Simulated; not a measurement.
# Lu8O8, PBE: a self-consistent calculation at fixed positions

Program: an electronic-structure code (development build), plane waves with its own PAW datasets. The cell is a slab in vacuum. It was generated, and needn't be a real material.

## Input

Lengths are in Å, energies in eV and positions fractional. Keys for the starting density, mixing and convergence are left out.

```yaml
crystal:
  lattice:
    - [3.507669, 0.0, 0.0]
    - [1.832464, 3.187346, 0.0]
    - [0.0, 0.0, 30.033575]
  atoms:
    - { symbol: Lu, position: [0.241814, 0.254054, 0.078664] }
    - { symbol: Lu, position: [0.604021, 0.59141, 0.164752] }
    - { symbol: Lu, position: [0.028068, 0.838722, 0.259254] }
    - { symbol: Lu, position: [0.440745, 0.167507, 0.359303] }
    - { symbol: Lu, position: [0.654742, 0.475279, 0.45183] }
    - { symbol: Lu, position: [0.023934, 0.772957, 0.538029] }
    - { symbol: Lu, position: [0.312661, 0.145037, 0.640593] }
    - { symbol: Lu, position: [0.768242, 0.473454, 0.737253] }
    - { symbol: O, position: [0.562713, 0.606447, 0.023079] }
    - { symbol: O, position: [0.968649, 0.931738, 0.11903] }
    - { symbol: O, position: [0.343378, 0.191006, 0.214686] }
    - { symbol: O, position: [0.674092, 0.458999, 0.316314] }
    - { symbol: O, position: [0.001629, 0.86637, 0.394721] }
    - { symbol: O, position: [0.397626, 0.065185, 0.4984] }
    - { symbol: O, position: [0.765776, 0.35832, 0.589791] }
    - { symbol: O, position: [0.167587, 0.686171, 0.687291] }
kpoints:
  mp_grid: { grid: [6, 6, 1], shift: [0.5, 0.0, 0.0] }
magnetization:
  spin_polarized: false
scf:
  occupations: { method: gaussian, width: 0.0757 }
  lower_state_search: "off"
hamiltonian:
  pseudopotentials: { kind: paw }
  xc: pbe
basis:
  ecutwfc: 420
```

## Result

- Free energy: -122412.9794 eV per cell, -7650.8112 eV per atom (its zero depends on the PAW datasets)
- Energy extrapolated to zero smearing: -122412.9660 eV per cell
- Valence electrons: 248
- k-points at the start of the run: 18
- Spin: not polarised

Electrons near each atom are the smooth valence density's integral over a sphere (radii in Å: Lu 1.40, O 0.95). The spheres may overlap, only waves up to 11 Å⁻¹ are summed, and the values aren't ionic charges.

| Atom | Electrons |
|---|---|
| Lu 1 | 22.80 |
| Lu 2 | 22.91 |
| Lu 3 | 22.82 |
| Lu 4 | 23.21 |
| Lu 5 | 22.92 |
| Lu 6 | 22.93 |
| Lu 7 | 22.90 |
| Lu 8 | 22.76 |
| O 9 | 5.34 |
| O 10 | 5.65 |
| O 11 | 5.57 |
| O 12 | 5.62 |
| O 13 | 5.67 |
| O 14 | 5.63 |
| O 15 | 5.58 |
| O 16 | 5.60 |

Long-wave Fourier components of the smooth valence density, as the integral over the cell of the density times exp(-iG·r), in electrons:

| h k l | d, Å | Re | Im |
|---|---|---|---|
| 0 0 1 | 30.034 | -57.1 | -46.0 |
| 0 0 2 | 15.017 | -11.8 | -49.7 |
| 0 0 3 | 10.011 | 3.90 | -29.9 |
| 0 0 4 | 7.508 | 1.04 | 2.05 |
| 0 0 5 | 6.007 | -19.2 | 3.71 |
| 0 0 6 | 5.006 | -11.3 | -12.2 |
| 0 0 7 | 4.290 | -14.3 | -5.24 |
| 0 0 8 | 3.754 | 20.4 | -2.08 |
| 0 0 9 | 3.337 | -10.2 | 13.0 |
| 0 1 0 | 3.187 | -18.3 | -9.06 |
| 0 1 1 | 3.170 | 1.20 | -13.9 |
| 0 1 -1 | 3.170 | -15.5 | 8.41 |
| 0 1 2 | 3.118 | 2.68 | -1.13 |
| 0 1 -2 | 3.118 | 1.19 | -9.19 |

This state isn't known to be the ground state.
